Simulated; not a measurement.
# Mo2C3Sm2, PBE: a self-consistent calculation at fixed positions

Program: an electronic-structure code (development build), plane waves with its own PAW datasets. The cell is a known structure type with other elements put in, then strained and with its atoms displaced. It was generated, and needn't be a real material.

## Input

Lengths are in Å, energies in eV and positions fractional. Keys for the starting density, mixing and convergence are left out.

```yaml
crystal:
  lattice:
    - [-0.036539, 3.429218, 0.031517]
    - [5.792376, -1.778431, 0.011547]
    - [2.019164, -0.072627, -5.423975]
  atoms:
    - { symbol: Mo, position: [0.142516, 0.294207, 0.67981] }
    - { symbol: Mo, position: [0.865557, 0.712871, 0.290892] }
    - { symbol: C, position: [0.98104, 0.993244, 0.979465] }
    - { symbol: Sm, position: [0.36819, 0.788826, 0.801333] }
    - { symbol: Sm, position: [0.634927, 0.199356, 0.17315] }
    - { symbol: C, position: [0.744814, 0.548955, 0.714513] }
    - { symbol: C, position: [0.252641, 0.502263, 0.260832] }
kpoints:
  mp_grid: { grid: [6, 4, 4], shift: [0.5, 0.0, 0.0] }
magnetization:
  spin_polarized: false
scf:
  occupations: { method: fermi_dirac }
  lower_state_search: "off"
hamiltonian:
  pseudopotentials: { kind: paw }
  xc: pbe
basis:
  ecutwfc: 420
```

## Result

- Free energy: -27145.8511 eV per cell, -3877.9787 eV per atom (its zero depends on the PAW datasets)
- Energy extrapolated to zero smearing: -27145.2027 eV per cell
- Valence electrons: 72
- k-points at the start of the run: 48
- Spin: not polarised

Electrons near each atom are the smooth valence density's integral over a sphere (radii in Å: Mo 1.40, C 1.06, Sm 1.40). The spheres may overlap, only waves up to 11 Å⁻¹ are summed, and the values aren't ionic charges.

| Atom | Electrons |
|---|---|
| Mo 1 | 12.74 |
| Mo 2 | 12.94 |
| C 3 | 4.03 |
| Sm 4 | 13.94 |
| Sm 5 | 13.81 |
| C 6 | 3.70 |
| C 7 | 3.75 |

Long-wave Fourier components of the smooth valence density, as its integral over the cell times exp(-iG·r), in electrons:

| h k l | d, Å | Re | Im |
|---|---|---|---|
| 0 0 1 | 5.433 | 4.79 | 0.51 |
| 0 1 0 | 5.420 | -1.95 | 1.64 |
| 0 1 1 | 4.738 | 5.97 | -0.12 |
| 0 1 -1 | 3.310 | 9.10 | 0.22 |
| 1 -1 0 | 3.282 | -3.66 | 1.09 |
| 1 0 0 | 3.256 | 0.80 | 0.17 |
| 1 -1 -1 | 2.974 | 7.13 | -1.45 |
| 1 0 1 | 2.905 | 12.2 | 1.16 |
| 0 1 2 | 2.853 | -13.7 | -3.24 |
| 0 2 1 | 2.848 | -12.7 | -1.90 |
| 0 0 2 | 2.716 | -22.9 | -3.71 |
| 0 2 0 | 2.710 | -19.1 | -1.57 |
| 1 0 -1 | 2.693 | -21.0 | 2.52 |
| 1 -1 1 | 2.669 | -18.6 | -0.13 |

This state isn't known to be the ground state.
